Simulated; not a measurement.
# Br4Y4O15FBi8, r2SCAN: a self-consistent calculation at fixed positions

Program: an electronic-structure code (development build), plane waves with its own PAW datasets. The cell is a crystal's, with a point defect. It was generated, and needn't be a real material. It carries a charge of -1 e.

## Input

Lengths are in Å, energies in eV and positions fractional. Keys for the starting density, mixing and convergence are left out.

```yaml
crystal:
  lattice:
    - [7.712887, -0.036284, -0.002848]
    - [-0.036284, 7.617852, -0.000319]
    - [3.853077, -0.01852, 9.142745]
  atoms:
    - { symbol: Br, position: [0.26249, 0.01185, 0.54005] }
    - { symbol: Br, position: [0.244428, 0.516679, 0.506381] }
    - { symbol: Br, position: [0.722307, 0.9881, 0.534276] }
    - { symbol: Br, position: [0.747814, 0.527423, 0.520085] }
    - { symbol: "Y", position: [0.006188, 0.996571, 0.989444] }
    - { symbol: "Y", position: [0.990724, 0.511001, 0.015178] }
    - { symbol: "Y", position: [0.520714, 0.000781, 0.005751] }
    - { symbol: "Y", position: [0.514695, 0.51122, 0.989736] }
    - { symbol: O, position: [0.314087, 0.003506, 0.863495] }
    - { symbol: O, position: [0.370385, 0.535572, 0.841426] }
    - { symbol: O, position: [0.79947, 0.014658, 0.8505] }
    - { symbol: O, position: [0.80961, 0.530985, 0.877447] }
    - { symbol: O, position: [0.084218, 0.22103, 0.828174] }
    - { symbol: O, position: [0.079709, 0.735048, 0.873443] }
    - { symbol: O, position: [0.599638, 0.247938, 0.854414] }
    - { symbol: O, position: [0.57704, 0.766894, 0.880544] }
    - { symbol: O, position: [0.145116, 0.991248, 0.152295] }
    - { symbol: O, position: [0.1724, 0.499452, 0.142873] }
    - { symbol: O, position: [0.714875, 0.99709, 0.132944] }
    - { symbol: O, position: [0.673931, 0.552498, 0.16699] }
    - { symbol: O, position: [0.445582, 0.232719, 0.130744] }
    - { symbol: F, position: [0.412861, 0.774809, 0.153792] }
    - { symbol: O, position: [0.922872, 0.254551, 0.121099] }
    - { symbol: O, position: [0.922984, 0.737692, 0.146291] }
    - { symbol: Bi, position: [0.358327, 0.251037, 0.737766] }
    - { symbol: Bi, position: [0.375714, 0.774359, 0.720758] }
    - { symbol: Bi, position: [0.899165, 0.221749, 0.730859] }
    - { symbol: Bi, position: [0.893978, 0.730164, 0.726115] }
    - { symbol: Bi, position: [0.096157, 0.272351, 0.291069] }
    - { symbol: Bi, position: [0.114636, 0.77879, 0.287224] }
    - { symbol: Bi, position: [0.590112, 0.246299, 0.323575] }
    - { symbol: Bi, position: [0.638544, 0.793415, 0.277391] }
kpoints:
  mp_grid: { grid: [3, 3, 2], shift: [0.5, 0.5, 0.5] }
magnetization:
  spin_polarized: false
scf:
  occupations: { method: fermi_dirac }
  lower_state_search: "off"
hamiltonian:
  pseudopotentials: { kind: paw }
  xc: r2scan
total_charge: -1
basis:
  ecutwfc: 500
```

## Result

- Free energy: -135242.7899 eV per cell, -4226.3372 eV per atom (its zero depends on the PAW datasets)
- Energy extrapolated to zero smearing: -135242.6717 eV per cell
- Valence electrons: 290
- k-points at the start of the run: 9
- Spin: not polarised

Electrons near each atom are the smooth valence density's integral over a sphere (radii in Å: Br 1.40, Y 1.40, O 0.95, F 0.96, Bi 1.40). The spheres may overlap, only waves up to 11 Å⁻¹ are summed, and the values aren't ionic charges.

| Atom | Electrons |
|---|---|
| Br 1 | 6.21 |
| Br 2 | 6.13 |
| Br 3 | 6.16 |
| Br 4 | 6.12 |
| Y 5 | 9.17 |
| Y 6 | 9.21 |
| Y 7 | 9.29 |
| Y 8 | 9.08 |
| O 9 | 5.77 |
| O 10 | 5.72 |
| O 11 | 5.87 |
| O 12 | 5.81 |
| O 13 | 5.93 |
| O 14 | 5.78 |
| O 15 | 5.72 |
| O 16 | 5.77 |
| O 17 | 5.73 |
| O 18 | 5.69 |
| O 19 | 5.81 |
| O 20 | 5.70 |
| O 21 | 5.65 |
| F 22 | 6.82 |
| O 23 | 5.67 |
| O 24 | 5.79 |
| Bi 25 | 12.91 |
| Bi 26 | 12.79 |
| Bi 27 | 13.15 |
| Bi 28 | 12.76 |
| Bi 29 | 12.58 |
| Bi 30 | 12.76 |
| Bi 31 | 12.54 |
| Bi 32 | 13.01 |

Long-wave Fourier components of the smooth valence density, as the integral over the cell of the density times exp(-iG·r), in electrons:

| h k l | d, Å | Re | Im |
|---|---|---|---|
| 0 0 1 | 9.144 | 51.2 | 4.70 |
| 0 1 0 | 7.618 | 9.79 | 7.37 |
| 1 0 0 | 7.108 | 2.18 | 2.66 |
| 1 0 1 | 7.105 | 5.68 | 3.11 |
| 0 1 -1 | 5.853 | -3.27 | 3.92 |
| 0 1 1 | 5.853 | 5.80 | 6.66 |
| 1 -1 0 | 5.220 | -0.05 | 0.82 |
| 1 -1 1 | 5.218 | 2.24 | 4.12 |
| 1 1 0 | 5.175 | -5.84 | -0.72 |
| 1 1 1 | 5.173 | 6.33 | 2.12 |
| 1 0 -1 | 4.784 | -1.80 | 5.55 |
| 1 0 2 | 4.781 | -8.82 | 0.34 |
| 0 0 2 | 4.572 | -48.0 | 4.18 |
| 1 -1 -1 | 4.062 | 0.54 | -1.84 |

This state isn't known to be the ground state.
